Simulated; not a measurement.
# TlClO4, a composed functional: a self-consistent calculation at fixed positions

Program: an electronic-structure code (development build), plane waves with its own PAW datasets. The cell is strained, with displaced atoms. It was generated, and needn't be a real material.

## Input

Lengths are in Å, energies in eV and positions fractional. Keys for the starting density, mixing and convergence are left out.

```yaml
crystal:
  lattice:
    - [-0.011319, 3.820983, 3.93383]
    - [3.892442, -0.079794, 4.002305]
    - [3.768511, 3.765528, 0.044137]
  atoms:
    - { symbol: Tl, position: [0.490615, 0.516987, 0.491203] }
    - { symbol: Cl, position: [0.99252, 0.022411, 0.98065] }
    - { symbol: O, position: [0.127462, 0.133279, 0.130821] }
    - { symbol: O, position: [0.612695, 0.139986, 0.123117] }
    - { symbol: O, position: [0.118717, 0.140917, 0.612293] }
    - { symbol: O, position: [0.129899, 0.627278, 0.111425] }
kpoints:
  mp_grid: { grid: [4, 4, 4], shift: [0.0, 0.0, 0.0] }
magnetization:
  spin_polarized: false
scf:
  occupations: { method: fermi_dirac }
  lower_state_search: "off"
hamiltonian:
  pseudopotentials: { kind: paw }
  xc: { exchange: { rpbe: 0.67, b88: 0.33 }, correlation: pbe }
basis:
  ecutwfc: 420
```

## Result

- Free energy: -14816.0583 eV per cell, -2469.3430 eV per atom (its zero depends on the PAW datasets)
- Energy extrapolated to zero smearing: -14816.0561 eV per cell
- Valence electrons: 44
- k-points at the start of the run: 36
- Spin: not polarised

Electrons near each atom are the smooth valence density's integral over a sphere (radii in Å: Tl 1.40, Cl 1.28, O 0.95). The spheres may overlap, only waves up to 11 Å⁻¹ are summed, and the values aren't ionic charges.

| Atom | Electrons |
|---|---|
| Tl 1 | 11.08 |
| Cl 2 | 7.29 |
| O 3 | 5.45 |
| O 4 | 5.50 |
| O 5 | 5.59 |
| O 6 | 5.42 |

Long-wave Fourier components of the smooth valence density, as its integral over the cell times exp(-iG·r), in electrons:

| h k l | d, Å | Re | Im |
|---|---|---|---|
| 0 1 0 | 4.575 | 1.73 | -7.88 |
| 1 0 0 | 4.470 | 2.36 | -8.06 |
| 1 1 1 | 4.448 | 2.05 | 8.02 |
| 0 0 1 | 4.382 | 2.59 | -7.42 |
| 1 1 0 | 3.945 | 12.6 | -0.77 |
| 0 1 1 | 3.833 | 11.6 | -0.50 |
| 1 0 1 | 3.831 | 11.6 | 1.55 |
| 1 2 1 | 2.789 | 8.90 | -1.14 |
| 1 -1 0 | 2.759 | 8.68 | 1.62 |
| 0 1 -1 | 2.756 | 8.68 | -1.05 |
| 2 1 1 | 2.741 | 8.72 | 1.08 |
| 1 0 -1 | 2.710 | 8.54 | -0.66 |
| 1 1 2 | 2.663 | 8.33 | 1.44 |
| 1 2 0 | 2.397 | -8.95 | -4.31 |

This state isn't known to be the ground state.
